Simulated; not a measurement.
# NAl, r2SCAN: a self-consistent calculation at fixed positions

Program: an electronic-structure code (development build), plane waves with its own PAW datasets. The cell is a known structure type with other elements put in, then strained and with its atoms displaced. It was generated, and needn't be a real material.

## Input

Lengths are in Å, energies in eV and positions fractional. Keys for the starting density, mixing and convergence are left out.

```yaml
crystal:
  lattice:
    - [-0.025995, 2.192169, 2.202958]
    - [2.169363, -0.019522, 2.196485]
    - [2.186106, 2.202439, -0.036265]
  atoms:
    - { symbol: "N", position: [0.51006, 0.496288, 0.521542] }
    - { symbol: Al, position: [0.010746, 0.99499, 0.989054] }
kpoints:
  mp_grid: { grid: [7, 7, 7], shift: [0.5, 0.5, 0.0] }
magnetization:
  spin_polarized: false
scf:
  occupations: { method: cold, width: 0.0162 }
  lower_state_search: "off"
hamiltonian:
  pseudopotentials: { kind: paw }
  xc: r2scan
basis:
  ecutwfc: 500
```

## Result

- Free energy: -927.3051 eV per cell, -463.6526 eV per atom (its zero depends on the PAW datasets)
- Energy extrapolated to zero smearing: -927.3051 eV per cell
- Valence electrons: 8
- k-points at the start of the run: 172
- Spin: not polarised

Electrons near each atom are the smooth valence density's integral over a sphere (radii in Å: N 1.02, Al 1.40). The spheres may overlap, only waves up to 11 Å⁻¹ are summed, and the values aren't ionic charges.

| Atom | Electrons |
|---|---|
| N 1 | 4.93 |
| Al 2 | 2.25 |

Long-wave Fourier components of the smooth valence density, as its integral over the cell times exp(-iG·r), in electrons:

| h k l | d, Å | Re | Im |
|---|---|---|---|
| 0 0 1 | 2.570 | -2.87 | 0.45 |
| 1 0 0 | 2.555 | -2.88 | 0.18 |
| 0 1 0 | 2.545 | -2.88 | -0.07 |
| 1 1 1 | 2.515 | -2.79 | 0.55 |
| 1 1 0 | 2.217 | 2.43 | -0.10 |
| 1 0 1 | 2.207 | 2.36 | -0.47 |
| 0 1 1 | 2.190 | 2.35 | -0.27 |
| 0 1 -1 | 1.575 | 0.98 | 0.18 |
| 1 0 -1 | 1.574 | 0.99 | 0.10 |
| 1 -1 0 | 1.558 | 0.95 | -0.08 |
| 2 1 1 | 1.554 | 0.92 | -0.25 |
| 1 1 2 | 1.551 | 0.89 | -0.33 |
| 1 2 1 | 1.543 | 0.92 | -0.16 |
| 1 1 -1 | 1.347 | -0.72 | -0.08 |

This state isn't known to be the ground state.
